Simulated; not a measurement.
# Ag2Sn2Tm2, RPBE: a self-consistent calculation at fixed positions

Program: an electronic-structure code (development build), plane waves with its own PAW datasets. The cell is a known structure type with other elements put in, then strained and with its atoms displaced. It was generated, and needn't be a real material.

## Input

Lengths are in Å, energies in eV and positions fractional. Keys for the starting density, mixing and convergence are left out.

```yaml
crystal:
  lattice:
    - [4.541939, -0.02913, -0.100464]
    - [-2.296197, 3.907657, 0.050678]
    - [-0.157551, 0.000808, 7.227694]
  atoms:
    - { symbol: Ag, position: [0.652182, 0.335864, 0.325204] }
    - { symbol: Ag, position: [0.348284, 0.681591, 0.796677] }
    - { symbol: Sn, position: [0.681837, 0.372686, 0.730529] }
    - { symbol: Sn, position: [0.299831, 0.68391, 0.233443] }
    - { symbol: Tm, position: [0.010624, 0.993002, 0.001539] }
    - { symbol: Tm, position: [0.033627, 0.007654, 0.488877] }
kpoints:
  mp_grid: { grid: [5, 5, 3], shift: [0.5, 0.0, 0.5] }
magnetization:
  spin_polarized: false
scf:
  occupations: { method: fermi_dirac }
  lower_state_search: "off"
hamiltonian:
  pseudopotentials: { kind: paw }
  xc: rpbe
basis:
  ecutwfc: 420
```

## Result

- Free energy: -53110.5912 eV per cell, -8851.7652 eV per atom (its zero depends on the PAW datasets)
- Energy extrapolated to zero smearing: -53110.1919 eV per cell
- Valence electrons: 112
- k-points at the start of the run: 38
- Spin: not polarised

Electrons near each atom are the smooth valence density's integral over a sphere (radii in Å: Ag 1.40, Sn 1.40, Tm 1.40). The spheres may overlap, only waves up to 11 Å⁻¹ are summed, and the values aren't ionic charges.

| Atom | Electrons |
|---|---|
| Ag 1 | 18.37 |
| Ag 2 | 18.32 |
| Sn 3 | 12.53 |
| Sn 4 | 12.54 |
| Tm 5 | 20.91 |
| Tm 6 | 20.97 |

Long-wave Fourier components of the smooth valence density, as its integral over the cell times exp(-iG·r), in electrons:

| h k l | d, Å | Re | Im |
|---|---|---|---|
| 0 0 1 | 7.222 | -3.10 | -0.54 |
| 1 -1 0 | 3.943 | 11.1 | -8.34 |
| 1 0 0 | 3.899 | 11.2 | -5.38 |
| 0 1 0 | 3.893 | 11.2 | 2.67 |
| 0 0 2 | 3.611 | -3.99 | 17.2 |
| 1 -1 -1 | 3.518 | 8.87 | 11.4 |
| 1 0 -1 | 3.487 | -1.76 | -5.09 |
| 0 1 -1 | 3.427 | 9.80 | 15.4 |
| 0 1 1 | 3.426 | -5.81 | 9.05 |
| 1 -1 1 | 3.407 | -8.03 | 12.2 |
| 1 0 1 | 3.378 | 5.51 | -10.6 |
| 1 -1 -2 | 2.715 | 42.2 | -0.85 |
| 1 0 -2 | 2.701 | 45.6 | 4.80 |
| 0 1 -2 | 2.648 | 41.7 | -0.64 |

This state isn't known to be the ground state.
